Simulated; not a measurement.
# K2Al2B2O8, LDA: a self-consistent calculation at fixed positions

Program: an electronic-structure code (development build), plane waves with its own PAW datasets. The cell is a known structure type with other elements put in, then strained and with its atoms displaced. It was generated, and needn't be a real material.

## Input

Lengths are in Å, energies in eV and positions fractional. Keys for the starting density, mixing and convergence are left out.

```yaml
crystal:
  lattice:
    - [4.831683, 0.068612, 0.016431]
    - [-2.356421, 4.136383, -0.056241]
    - [0.027676, -0.093407, 8.080013]
  atoms:
    - { symbol: K, position: [0.960586, 0.980112, 0.250828] }
    - { symbol: K, position: [0.028249, 0.98945, 0.729086] }
    - { symbol: Al, position: [0.33506, 0.657482, 0.064557] }
    - { symbol: Al, position: [0.677987, 0.342959, 0.560242] }
    - { symbol: B, position: [0.324696, 0.650297, 0.443931] }
    - { symbol: B, position: [0.674731, 0.345696, 0.938995] }
    - { symbol: O, position: [0.349539, 0.966117, 0.499418] }
    - { symbol: O, position: [0.399916, 0.364908, 0.001972] }
    - { symbol: O, position: [0.033425, 0.377099, 0.503897] }
    - { symbol: O, position: [0.554144, 0.974153, 0.999797] }
    - { symbol: O, position: [0.59054, 0.600846, 0.480355] }
    - { symbol: O, position: [0.011991, 0.643335, 0.011283] }
    - { symbol: O, position: [0.289536, 0.649732, 0.2438] }
    - { symbol: O, position: [0.690653, 0.370576, 0.749075] }
kpoints:
  mp_grid: { grid: [4, 4, 3], shift: [0.5, 0.5, 0.5] }
magnetization:
  spin_polarized: false
scf:
  occupations: { method: gaussian, width: 0.0102 }
  lower_state_search: "off"
hamiltonian:
  pseudopotentials: { kind: paw }
  xc: lda
total_charge: -2
basis:
  ecutwfc: 420
```

## Result

- Free energy: -8757.2877 eV per cell, -625.5206 eV per atom (its zero depends on the PAW datasets)
- Energy extrapolated to zero smearing: -8757.2877 eV per cell
- Valence electrons: 80
- k-points at the start of the run: 24
- Spin: not polarised

Electrons near each atom are the smooth valence density's integral over a sphere (radii in Å: K 1.40, Al 1.40, B 1.15, O 0.95). The spheres may overlap, only waves up to 11 Å⁻¹ are summed, and the values aren't ionic charges.

| Atom | Electrons |
|---|---|
| K 1 | 7.98 |
| K 2 | 7.99 |
| Al 3 | 8.54 |
| Al 4 | 6.23 |
| B 5 | 4.69 |
| B 6 | 4.02 |
| O 7 | 5.88 |
| O 8 | 5.96 |
| O 9 | 5.94 |
| O 10 | 5.95 |
| O 11 | 5.99 |
| O 12 | 5.88 |
| O 13 | 5.99 |
| O 14 | 5.98 |

Long-wave Fourier components of the smooth valence density, as its integral over the cell times exp(-iG·r), in electrons:

| h k l | d, Å | Re | Im |
|---|---|---|---|
| 0 0 1 | 8.078 | -0.82 | -1.20 |
| 1 0 0 | 4.232 | 0.25 | -4.15 |
| 0 1 0 | 4.169 | -1.72 | 3.36 |
| 1 -1 0 | 4.128 | -0.47 | -2.66 |
| 0 0 2 | 4.039 | 12.6 | -1.25 |
| 1 0 -1 | 3.757 | 6.08 | 1.87 |
| 1 0 1 | 3.741 | -11.2 | 1.48 |
| 0 1 -1 | 3.740 | -10.1 | -0.33 |
| 1 -1 1 | 3.703 | 9.71 | -3.75 |
| 0 1 1 | 3.670 | 10.7 | -0.02 |
| 1 -1 -1 | 3.650 | -14.1 | -4.49 |
| 0 1 -2 | 2.935 | -8.72 | 1.62 |
| 1 0 -2 | 2.930 | -11.8 | -0.79 |
| 1 0 2 | 2.914 | -14.3 | -7.03 |

This state isn't known to be the ground state.
